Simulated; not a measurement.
# Cd2S2Tb2H2, r2SCAN: a self-consistent calculation at fixed positions

Program: an electronic-structure code (development build), plane waves with its own PAW datasets. The cell is a known structure type with other elements put in, at an estimated volume. It was generated, and needn't be a real material.

## Input

Lengths are in Å, energies in eV and positions fractional. Keys for the starting density, mixing and convergence are left out.

```yaml
crystal:
  lattice:
    - [3.93502688, 0.0, 0.0]
    - [-1.96751394, 3.40783376, 0.0]
    - [0.0, 0.0, 10.98485543]
  atoms:
    - { symbol: Cd, position: [0.3333, 0.6667, 0.00791] }
    - { symbol: Cd, position: [0.6666, 0.3333, 0.50791] }
    - { symbol: S, position: [0.0, 0.0, 0.0892] }
    - { symbol: S, position: [0.0, 0.0, 0.5892] }
    - { symbol: Tb, position: [0.3333, 0.6667, 0.3433] }
    - { symbol: Tb, position: [0.6666, 0.3333, 0.8433] }
    - { symbol: H, position: [0.0, 0.0, 0.18] }
    - { symbol: H, position: [0.0, 0.0, 0.68] }
kpoints:
  mp_grid: { grid: [5, 5, 2], shift: [0.0, 0.0, 0.5] }
magnetization:
  spin_polarized: false
scf:
  occupations: { method: fermi_dirac }
  lower_state_search: standard
hamiltonian:
  pseudopotentials: { kind: paw }
  xc: r2scan
total_charge: 2
basis:
  ecutwfc: 500
```

## Result

- Free energy: -38299.3647 eV per cell, -4787.4206 eV per atom (its zero depends on the PAW datasets)
- Energy extrapolated to zero smearing: -38299.1517 eV per cell
- Valence electrons: 90
- k-points at the start of the run: 15
- Spin: not polarised

Electrons near each atom are the smooth valence density's integral over a sphere (radii in Å: Cd 1.40, S 1.32, Tb 1.40, H 0.66). The spheres may overlap, only waves up to 11 Å⁻¹ are summed, and the values aren't ionic charges.

| Atom | Electrons |
|---|---|
| Cd 1 | 19.06 |
| Cd 2 | 19.06 |
| S 3 | 5.94 |
| S 4 | 5.94 |
| Tb 5 | 16.70 |
| Tb 6 | 16.70 |
| H 7 | 1.21 |
| H 8 | 1.21 |

Long-wave Fourier components of the smooth valence density, as its integral over the cell times exp(-iG·r), in electrons:

| h k l | d, Å | Re | Im |
|---|---|---|---|
| 0 0 2 | 5.492 | 25.6 | 16.2 |
| 0 1 0 | 3.408 | -19.6 | 0.00 |
| 1 0 0 | 3.408 | -19.6 | -0.01 |
| 1 -1 0 | 3.408 | -19.6 | -0.01 |
| 0 1 1 | 3.255 | 18.8 | 12.9 |
| 0 1 -1 | 3.255 | -18.8 | 12.9 |
| 1 0 1 | 3.255 | -18.7 | -12.9 |
| 1 0 -1 | 3.255 | 18.8 | -12.9 |
| 1 -1 1 | 3.255 | 18.7 | 12.9 |
| 1 -1 -1 | 3.255 | -18.8 | 12.9 |
| 0 1 2 | 2.896 | -7.37 | -14.8 |
| 0 1 -2 | 2.896 | -7.37 | 14.8 |
| 1 0 2 | 2.896 | -7.37 | -14.8 |
| 1 0 -2 | 2.896 | -7.38 | 14.8 |

This state isn't known to be the ground state.
